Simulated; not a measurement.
# Cs4Rh4Mn2, r2SCAN: a self-consistent calculation at fixed positions

Program: an electronic-structure code (development build), plane waves with its own PAW datasets. The cell is a known structure type with other elements put in, then strained and with its atoms displaced. It was generated, and needn't be a real material.

## Input

Lengths are in Å, energies in eV and positions fractional. Keys for the starting density, mixing and convergence are left out.

```yaml
crystal:
  lattice:
    - [-0.017988, 0.096378, 6.378488]
    - [7.520719, -0.039771, -0.020064]
    - [3.7314, 7.203133, -3.096688]
  atoms:
    - { symbol: Cs, position: [0.131527, 0.172559, 0.284332] }
    - { symbol: Cs, position: [0.864685, 0.822388, 0.703402] }
    - { symbol: Cs, position: [0.358046, 0.491855, 0.712552] }
    - { symbol: Cs, position: [0.646606, 0.493565, 0.311218] }
    - { symbol: Rh, position: [0.913364, 0.285557, 0.801898] }
    - { symbol: Rh, position: [0.091179, 0.7068, 0.188968] }
    - { symbol: Rh, position: [0.574658, 0.072946, 0.199343] }
    - { symbol: Rh, position: [0.3923, 0.920984, 0.78636] }
    - { symbol: Mn, position: [0.24781, 0.994236, 0.002987] }
    - { symbol: Mn, position: [0.763435, 0.014473, 0.011003] }
kpoints:
  mp_grid: { grid: [3, 3, 3], shift: [0.0, 0.0, 0.0] }
magnetization:
  spin_polarized: false
scf:
  occupations: { method: fermi_dirac }
  lower_state_search: "off"
hamiltonian:
  pseudopotentials: { kind: paw }
  xc: r2scan
basis:
  ecutwfc: 500
```

## Result

- Free energy: -56200.9709 eV per cell, -5620.0971 eV per atom (its zero depends on the PAW datasets)
- Energy extrapolated to zero smearing: -56200.6504 eV per cell
- Valence electrons: 134
- k-points at the start of the run: 14
- Spin: not polarised

Electrons near each atom are the smooth valence density's integral over a sphere (radii in Å: Cs 1.40, Rh 1.40, Mn 1.40). The spheres may overlap, only waves up to 11 Å⁻¹ are summed, and the values aren't ionic charges.

| Atom | Electrons |
|---|---|
| Cs 1 | 6.69 |
| Cs 2 | 6.69 |
| Cs 3 | 6.68 |
| Cs 4 | 6.68 |
| Rh 5 | 16.07 |
| Rh 6 | 16.04 |
| Rh 7 | 16.11 |
| Rh 8 | 16.00 |
| Mn 9 | 14.26 |
| Mn 10 | 14.16 |

Long-wave Fourier components of the smooth valence density, as its integral over the cell times exp(-iG·r), in electrons:

| h k l | d, Å | Re | Im |
|---|---|---|---|
| 0 0 1 | 7.269 | 39.5 | -0.31 |
| 0 1 0 | 6.708 | 40.0 | -0.92 |
| 0 1 1 | 6.651 | 37.5 | -1.86 |
| 1 0 0 | 5.903 | 2.35 | -2.84 |
| 1 0 -1 | 5.778 | 1.81 | -2.93 |
| 1 -1 -1 | 4.876 | 0.75 | -0.85 |
| 1 1 0 | 4.851 | 0.44 | -1.72 |
| 1 -1 0 | 4.105 | -30.3 | -1.88 |
| 0 1 -1 | 4.093 | 25.5 | 0.20 |
| 1 1 1 | 4.064 | 31.1 | 3.58 |
| 0 1 2 | 4.054 | 26.6 | -4.68 |
| 1 1 -1 | 4.006 | -29.1 | -1.16 |
| 1 -1 -2 | 3.996 | 29.7 | -2.91 |
| 1 0 1 | 3.913 | 4.51 | -0.21 |

This state isn't known to be the ground state.
